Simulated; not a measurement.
# K4I3Br, a composed functional: a self-consistent calculation at fixed positions

Program: an electronic-structure code (development build), plane waves with its own PAW datasets. The cell is a known structure type with other elements put in, at an estimated volume. It was generated, and needn't be a real material.

## Input

Lengths are in Å, energies in eV and positions fractional. Keys for the starting density, mixing and convergence are left out.

```yaml
crystal:
  lattice:
    - [7.015976, 0.0, 0.0]
    - [0.0, 7.015976, 0.0]
    - [0.0, 0.0, 7.015976]
  atoms:
    - { symbol: K, position: [0.0, 0.0, 0.0] }
    - { symbol: K, position: [0.5, 0.5, 0.0] }
    - { symbol: K, position: [0.5, 0.0, 0.5] }
    - { symbol: K, position: [0.0, 0.5, 0.5] }
    - { symbol: I, position: [0.0, 0.5, 0.0] }
    - { symbol: I, position: [0.0, 0.0, 0.5] }
    - { symbol: I, position: [0.5, 0.0, 0.0] }
    - { symbol: Br, position: [0.5, 0.5, 0.5] }
kpoints:
  mp_grid: { grid: [3, 3, 3], shift: [0.5, 0.5, 0.5] }
magnetization:
  spin_polarized: false
scf:
  occupations: { method: fermi_dirac }
  lower_state_search: "off"
hamiltonian:
  pseudopotentials: { kind: paw }
  xc: { exchange: slater, correlation: pbe }
basis:
  ecutwfc: 420
```

## Result

- Free energy: -30453.2782 eV per cell, -3806.6598 eV per atom (its zero depends on the PAW datasets)
- Energy extrapolated to zero smearing: -30453.2782 eV per cell
- Valence electrons: 94
- k-points at the start of the run: 4
- Spin: not polarised

Electrons near each atom are the smooth valence density's integral over a sphere (radii in Å: K 1.40, I 1.40, Br 1.40). The spheres may overlap, only waves up to 11 Å⁻¹ are summed, and the values aren't ionic charges.

| Atom | Electrons |
|---|---|
| K 1 | 7.81 |
| K 2 | 7.80 |
| K 3 | 7.80 |
| K 4 | 7.80 |
| I 5 | 15.10 |
| I 6 | 15.10 |
| I 7 | 15.10 |
| Br 8 | 6.01 |

Long-wave Fourier components of the smooth valence density, as its integral over the cell times exp(-iG·r), in electrons:

| h k l | d, Å | Re | Im |
|---|---|---|---|
| 0 0 1 | 7.016 | 9.25 | 0.00 |
| 0 1 0 | 7.016 | 9.25 | 0.00 |
| 1 0 0 | 7.016 | 9.25 | 0.00 |
| 0 1 1 | 4.961 | -8.64 | 0.00 |
| 0 1 -1 | 4.961 | -8.64 | 0.00 |
| 1 0 1 | 4.961 | -8.64 | 0.00 |
| 1 0 -1 | 4.961 | -8.64 | 0.00 |
| 1 1 0 | 4.961 | -8.64 | 0.00 |
| 1 -1 0 | 4.961 | -8.64 | 0.00 |
| 1 1 1 | 4.051 | -17.1 | 0.00 |
| 1 1 -1 | 4.051 | -17.1 | 0.00 |
| 1 -1 1 | 4.051 | -17.1 | 0.00 |
| 1 -1 -1 | 4.051 | -17.1 | 0.00 |
| 0 0 2 | 3.508 | 60.8 | 0.00 |

This state isn't known to be the ground state.
